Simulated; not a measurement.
# O7Be4Te, PBE: a self-consistent calculation at fixed positions

Program: an electronic-structure code (development build), plane waves with its own PAW datasets. The cell matches entry 2106455 of the Crystallography Open Database, at 1.002 times its volume per atom.

## Input

Lengths are in Å, energies in eV and positions fractional. Keys for the starting density, mixing and convergence are left out.

```yaml
crystal:
  lattice:
    - [0.0, 3.791571, 3.791571]
    - [3.791571, 0.0, 3.791571]
    - [3.791571, 3.791571, 0.0]
  atoms:
    - { symbol: O, position: [0.75, 0.75, 0.75] }
    - { symbol: O, position: [0.7468, 0.2532, 0.2532] }
    - { symbol: O, position: [0.7468, 0.2532, 0.7468] }
    - { symbol: O, position: [0.2532, 0.7468, 0.7468] }
    - { symbol: O, position: [0.2532, 0.7468, 0.2532] }
    - { symbol: O, position: [0.7468, 0.7468, 0.2532] }
    - { symbol: O, position: [0.2532, 0.2532, 0.7468] }
    - { symbol: Be, position: [0.627, 0.627, 0.627] }
    - { symbol: Be, position: [0.119, 0.627, 0.627] }
    - { symbol: Be, position: [0.627, 0.627, 0.119] }
    - { symbol: Be, position: [0.627, 0.119, 0.627] }
    - { symbol: Te, position: [0.0, 0.0, 0.0] }
kpoints:
  mp_grid: { grid: [4, 4, 4], shift: [0.0, 0.0, 0.0] }
magnetization:
  spin_polarized: false
scf:
  occupations: { method: fermi_dirac }
  lower_state_search: "off"
hamiltonian:
  pseudopotentials: { kind: paw }
  xc: pbe
basis:
  ecutwfc: 420
```

## Result

- Free energy: -11331.3516 eV per cell, -944.2793 eV per atom (its zero depends on the PAW datasets)
- Energy extrapolated to zero smearing: -11331.3516 eV per cell
- Valence electrons: 66
- k-points at the start of the run: 8
- Spin: not polarised

Electrons near each atom are the smooth valence density's integral over a sphere (radii in Å: O 0.95, Be 1.31, Te 1.40). The spheres may overlap, only waves up to 11 Å⁻¹ are summed, and the values aren't ionic charges.

| Atom | Electrons |
|---|---|
| O 1 | 5.98 |
| O 2 | 5.89 |
| O 3 | 5.89 |
| O 4 | 5.89 |
| O 5 | 5.89 |
| O 6 | 5.89 |
| O 7 | 5.89 |
| Be 8 | 4.55 |
| Be 9 | 4.55 |
| Be 10 | 4.55 |
| Be 11 | 4.55 |
| Te 12 | 15.33 |

Long-wave Fourier components of the smooth valence density, as the integral over the cell of the density times exp(-iG·r), in electrons:

| h k l | d, Å | Re | Im |
|---|---|---|---|
| 0 0 1 | 4.378 | 9.68 | 6.72 |
| 0 1 0 | 4.378 | 9.68 | 6.72 |
| 1 0 0 | 4.378 | 9.68 | 6.72 |
| 1 1 1 | 4.378 | 9.68 | -6.72 |
| 0 1 1 | 3.792 | 15.6 | 0.00 |
| 1 0 1 | 3.792 | 15.6 | 0.00 |
| 1 1 0 | 3.792 | 15.6 | 0.00 |
| 1 2 1 | 2.681 | 4.04 | 0.00 |
| 2 1 1 | 2.681 | 4.04 | 0.00 |
| 0 1 -1 | 2.681 | 4.04 | 0.00 |
| 1 0 -1 | 2.681 | 4.04 | 0.00 |
| 1 1 2 | 2.681 | 4.04 | 0.00 |
| 1 -1 0 | 2.681 | 4.04 | 0.00 |
| 0 1 2 | 2.286 | 7.63 | -3.41 |

This state isn't known to be the ground state.
